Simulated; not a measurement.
# Zr3In, a composed functional: a self-consistent calculation at fixed positions

Program: an electronic-structure code (development build), plane waves with its own PAW datasets. The cell matches entry 1539279 of the Crystallography Open Database, at 0.999 times its volume per atom.

## Input

Lengths are in Å, energies in eV and positions fractional. Keys for the starting density, mixing and convergence are left out.

```yaml
crystal:
  lattice:
    - [4.457739, 0.0, 0.0]
    - [0.0, 4.457739, 0.0]
    - [0.0, 0.0, 4.457739]
  atoms:
    - { symbol: Zr, position: [0.0, 0.5, 0.5] }
    - { symbol: Zr, position: [0.5, 0.0, 0.5] }
    - { symbol: Zr, position: [0.5, 0.5, 0.0] }
    - { symbol: In, position: [0.0, 0.0, 0.0] }
kpoints:
  mp_grid: { grid: [4, 4, 4], shift: [0.5, 0.5, 0.5] }
magnetization:
  spin_polarized: false
scf:
  occupations: { method: fermi_dirac }
  lower_state_search: "off"
hamiltonian:
  pseudopotentials: { kind: paw }
  xc: { exchange: slater, correlation: pbe }
basis:
  ecutwfc: 420
```

## Result

- Free energy: -17501.8830 eV per cell, -4375.4708 eV per atom (its zero depends on the PAW datasets)
- Energy extrapolated to zero smearing: -17501.8396 eV per cell
- Valence electrons: 49
- k-points at the start of the run: 4
- Spin: not polarised

Electrons near each atom are the smooth valence density's integral over a sphere (radii in Å: Zr 1.40, In 1.40). The spheres may overlap, only waves up to 11 Å⁻¹ are summed, and the values aren't ionic charges.

| Atom | Electrons |
|---|---|
| Zr 1 | 10.05 |
| Zr 2 | 10.05 |
| Zr 3 | 10.05 |
| In 4 | 11.65 |

Long-wave Fourier components of the smooth valence density, as its integral over the cell times exp(-iG·r), in electrons:

| h k l | d, Å | Re | Im |
|---|---|---|---|
| 0 0 1 | 4.458 | 1.45 | 0.00 |
| 0 1 0 | 4.458 | 1.45 | 0.00 |
| 1 0 0 | 4.458 | 1.45 | 0.00 |
| 0 1 1 | 3.152 | 1.73 | 0.00 |
| 0 1 -1 | 3.152 | 1.73 | 0.00 |
| 1 0 1 | 3.152 | 1.73 | 0.00 |
| 1 0 -1 | 3.152 | 1.73 | 0.00 |
| 1 1 0 | 3.152 | 1.73 | 0.00 |
| 1 -1 0 | 3.152 | 1.73 | 0.00 |
| 1 1 1 | 2.574 | 20.8 | 0.00 |
| 1 1 -1 | 2.574 | 20.8 | 0.00 |
| 1 -1 1 | 2.574 | 20.8 | 0.00 |
| 1 -1 -1 | 2.574 | 20.8 | 0.00 |
| 0 0 2 | 2.229 | 17.0 | 0.00 |

This state isn't known to be the ground state.
